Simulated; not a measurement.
# Tl2Br4O8, r2SCAN: a self-consistent calculation at fixed positions

Program: an electronic-structure code (development build), plane waves with its own PAW datasets. The cell is a known structure type with other elements put in, then strained and with its atoms displaced. It was generated, and needn't be a real material.

## Input

Lengths are in Å, energies in eV and positions fractional. Keys for the starting density, mixing and convergence are left out.

```yaml
crystal:
  lattice:
    - [0.066961, 4.964551, 4.938361]
    - [5.130492, -0.079301, 5.084623]
    - [5.146087, 5.126408, -0.094896]
  atoms:
    - { symbol: Tl, position: [0.98524, 0.965673, 0.017671] }
    - { symbol: Tl, position: [0.252883, 0.227155, 0.259997] }
    - { symbol: Br, position: [0.601646, 0.61504, 0.661808] }
    - { symbol: Br, position: [0.067986, 0.636179, 0.615008] }
    - { symbol: Br, position: [0.602629, 0.587949, 0.159439] }
    - { symbol: Br, position: [0.596663, 0.169071, 0.578868] }
    - { symbol: O, position: [0.351612, 0.380636, 0.360525] }
    - { symbol: O, position: [0.384614, 0.849372, 0.880796] }
    - { symbol: O, position: [0.365736, 0.403033, 0.835482] }
    - { symbol: O, position: [0.86022, 0.401736, 0.864014] }
    - { symbol: O, position: [0.870932, 0.370632, 0.346342] }
    - { symbol: O, position: [0.86696, 0.803363, 0.89589] }
    - { symbol: O, position: [0.315796, 0.875378, 0.385128] }
    - { symbol: O, position: [0.818794, 0.867418, 0.413776] }
kpoints:
  mp_grid: { grid: [3, 3, 3], shift: [0.5, 0.5, 0.5] }
magnetization:
  spin_polarized: false
scf:
  occupations: { method: fermi_dirac }
  lower_state_search: "off"
hamiltonian:
  pseudopotentials: { kind: paw }
  xc: r2scan
basis:
  ecutwfc: 500
```

## Result

- Free energy: -38604.4386 eV per cell, -2757.4599 eV per atom (its zero depends on the PAW datasets)
- Energy extrapolated to zero smearing: -38604.2295 eV per cell
- Valence electrons: 102
- k-points at the start of the run: 14
- Spin: not polarised

Electrons near each atom are the smooth valence density's integral over a sphere (radii in Å: Tl 1.40, Br 1.40, O 0.95). The spheres may overlap, only waves up to 11 Å⁻¹ are summed, and the values aren't ionic charges.

| Atom | Electrons |
|---|---|
| Tl 1 | 11.09 |
| Tl 2 | 11.30 |
| Br 3 | 5.67 |
| Br 4 | 5.66 |
| Br 5 | 5.63 |
| Br 6 | 5.68 |
| O 7 | 5.46 |
| O 8 | 5.35 |
| O 9 | 5.31 |
| O 10 | 5.34 |
| O 11 | 5.39 |
| O 12 | 5.33 |
| O 13 | 5.40 |
| O 14 | 5.36 |

Long-wave Fourier components of the smooth valence density, as its integral over the cell times exp(-iG·r), in electrons:

| h k l | d, Å | Re | Im |
|---|---|---|---|
| 0 0 1 | 5.973 | 0.50 | -4.87 |
| 0 1 0 | 5.949 | -1.76 | 1.09 |
| 1 1 1 | 5.825 | 3.09 | -0.07 |
| 1 0 0 | 5.724 | 2.24 | -2.30 |
| 0 1 1 | 5.104 | -6.35 | 0.15 |
| 1 0 1 | 5.080 | -0.30 | 0.61 |
| 1 1 0 | 5.054 | -0.78 | 1.21 |
| 0 1 -1 | 3.672 | 16.3 | 8.96 |
| 1 1 2 | 3.631 | 15.9 | 4.45 |
| 1 2 1 | 3.611 | 16.1 | 5.40 |
| 1 0 -1 | 3.572 | 16.6 | 3.06 |
| 1 -1 0 | 3.571 | 16.1 | -5.59 |
| 2 1 1 | 3.501 | 15.0 | 4.03 |
| 1 0 2 | 3.115 | 14.3 | 11.5 |

This state isn't known to be the ground state.
